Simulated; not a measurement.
# Pd3Ta, a composed functional: a self-consistent calculation at fixed positions

Program: an electronic-structure code (development build), plane waves with its own PAW datasets. The cell is strained, with displaced atoms. It was generated, and needn't be a real material.

## Input

Lengths are in Å, energies in eV and positions fractional. Keys for the starting density, mixing and convergence are left out.

```yaml
crystal:
  lattice:
    - [-0.011357, 3.898826, 0.052861]
    - [3.91128, -0.011357, -0.009688]
    - [1.959922, 1.889389, -3.89703]
  atoms:
    - { symbol: Pd, position: [0.815284, 0.193819, 0.534255], spin: 1.0 }
    - { symbol: Pd, position: [0.251308, 0.689874, 0.518912], spin: -1.0 }
    - { symbol: Ta, position: [0.010092, 0.975986, 0.003454] }
    - { symbol: Pd, position: [0.554391, 0.412137, 0.028462], spin: 1.0 }
kpoints:
  mp_grid: { grid: [3, 3, 3], shift: [0, 0, 0] }
magnetization:
  spin_polarized: true
scf:
  occupations: { method: fermi_dirac, width: 0.0575 }
hamiltonian:
  pseudopotentials: { kind: paw }
  xc:
    exchange: pbe
    correlation: pbe
    exx: { coeff: 0.282, omega: 0.192 }
basis:
  ecutwfc: 420
```

## Result

The hybrid ran on the mesh above. Its free energy and density were then corrected to a 5×5×5 mesh, by adding the change that a PBE run showed between the two meshes.

- Free energy: -30861.2590 eV per cell, -7715.3147 eV per atom (its zero depends on the PAW datasets)
- Valence electrons: 67
- k-points at the start of the run: 14
- Spin: collinear
- Total spin moment of the cell: about -0.7 μB

Electrons near each atom are the smooth valence density's integral over a sphere (radii in Å: Pd 1.40, Ta 1.40). The spheres may overlap, only waves up to 11 Å⁻¹ are summed, and the values aren't ionic charges. The spin moments are the program's own, from other spheres that don't overlap.

| Atom | Electrons | Spin moment, μB |
|---|---|---|
| Pd 1 | 17.71 | -0.03 |
| Pd 2 | 17.68 | -0.02 |
| Ta 3 | 11.17 | -0.22 |
| Pd 4 | 17.69 | -0.09 |

Long-wave Fourier components of the smooth valence density, as the integral over the cell of the density times exp(-iG·r), in electrons:

| h k l | d, Å | Re | Im |
|---|---|---|---|
| 0 0 1 | 3.917 | -5.33 | 1.98 |
| 1 0 0 | 3.529 | 0.42 | 2.85 |
| 0 1 1 | 3.506 | -3.04 | -3.50 |
| 0 1 0 | 3.493 | -3.88 | -5.83 |
| 1 0 1 | 3.452 | -9.66 | 8.18 |
| 1 -1 0 | 2.769 | -5.45 | 1.92 |
| 1 1 1 | 2.753 | -4.34 | 0.96 |
| 1 -1 -1 | 2.286 | 27.1 | -13.6 |
| 1 1 0 | 2.269 | 29.8 | 4.88 |
| 1 -1 1 | 2.237 | 20.5 | -19.8 |
| 1 1 2 | 2.236 | 28.8 | -4.00 |
| 1 0 -1 | 2.198 | -6.83 | 1.35 |
| 0 1 2 | 2.177 | -6.04 | -1.28 |
| 0 1 -1 | 2.167 | -2.79 | -5.22 |

This state isn't known to be the ground state. The atoms' spin moments are those before the correction to the finer mesh.
